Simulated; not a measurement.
# K2NaAlF6, a composed functional: a self-consistent calculation at fixed positions

Program: an electronic-structure code (development build), plane waves with its own PAW datasets. The cell is a slab in vacuum. It was generated, and needn't be a real material.

## Input

Lengths are in Å, energies in eV and positions fractional. Keys for the starting density, mixing and convergence are left out.

```yaml
crystal:
  lattice:
    - [5.758881, 0.0, 0.0]
    - [3.072518, -4.887735, 0.0]
    - [0.0, 0.0, 13.176819]
  atoms:
    - { symbol: K, position: [0.399078, 0.360471, 0.132417] }
    - { symbol: K, position: [0.08511, 0.011868, 0.311507] }
    - { symbol: Na, position: [0.747284, 0.690649, 0.223681] }
    - { symbol: Al, position: [0.040533, 0.038345, 0.041612] }
    - { symbol: F, position: [0.353783, 0.884073, 0.115047] }
    - { symbol: F, position: [0.914582, 0.327435, 0.124519] }
    - { symbol: F, position: [0.12326, 0.500632, 0.320393] }
    - { symbol: F, position: [0.571971, 0.051949, 0.324588] }
    - { symbol: F, position: [0.566965, 0.496198, 0.323046] }
    - { symbol: F, position: [0.903066, 0.8821, 0.122245] }
kpoints:
  mp_grid: { grid: [4, 4, 1], shift: [0.5, 0.0, 0.0] }
magnetization:
  spin_polarized: false
scf:
  occupations: { method: fermi_dirac }
  lower_state_search: "off"
hamiltonian:
  pseudopotentials: { kind: paw }
  xc: { exchange: slater, correlation: lyp }
basis:
  ecutwfc: 420
```

## Result

- Free energy: -9627.5657 eV per cell, -962.7566 eV per atom (its zero depends on the PAW datasets)
- Energy extrapolated to zero smearing: -9627.4064 eV per cell
- Valence electrons: 72
- k-points at the start of the run: 8
- Spin: not polarised

Electrons near each atom are the smooth valence density's integral over a sphere (radii in Å: K 1.40, Na 1.40, Al 1.40, F 0.96). The spheres may overlap, only waves up to 11 Å⁻¹ are summed, and the values aren't ionic charges.

| Atom | Electrons |
|---|---|
| K 1 | 7.80 |
| K 2 | 7.79 |
| Na 3 | 8.56 |
| Al 4 | 3.11 |
| F 5 | 6.67 |
| F 6 | 6.69 |
| F 7 | 6.49 |
| F 8 | 6.48 |
| F 9 | 6.49 |
| F 10 | 6.68 |

Long-wave Fourier components of the smooth valence density, as its integral over the cell times exp(-iG·r), in electrons:

| h k l | d, Å | Re | Im |
|---|---|---|---|
| 0 0 1 | 13.177 | 12.2 | -56.8 |
| 0 0 2 | 6.588 | -23.6 | -9.92 |
| 1 1 0 | 5.047 | -0.90 | -0.68 |
| 0 1 0 | 4.888 | 0.66 | 1.89 |
| 1 0 0 | 4.876 | 1.34 | 2.73 |
| 1 1 1 | 4.713 | 1.02 | -0.23 |
| 1 1 -1 | 4.713 | 1.30 | -5.55 |
| 0 1 1 | 4.583 | 5.65 | 2.17 |
| 0 1 -1 | 4.583 | 0.53 | -0.31 |
| 1 0 1 | 4.573 | 7.06 | 0.02 |
| 1 0 -1 | 4.573 | -0.24 | 0.43 |
| 0 0 3 | 4.392 | 4.36 | -6.19 |
| 1 1 2 | 4.006 | 1.77 | 0.18 |
| 1 1 -2 | 4.006 | 9.13 | -0.66 |

This state isn't known to be the ground state.
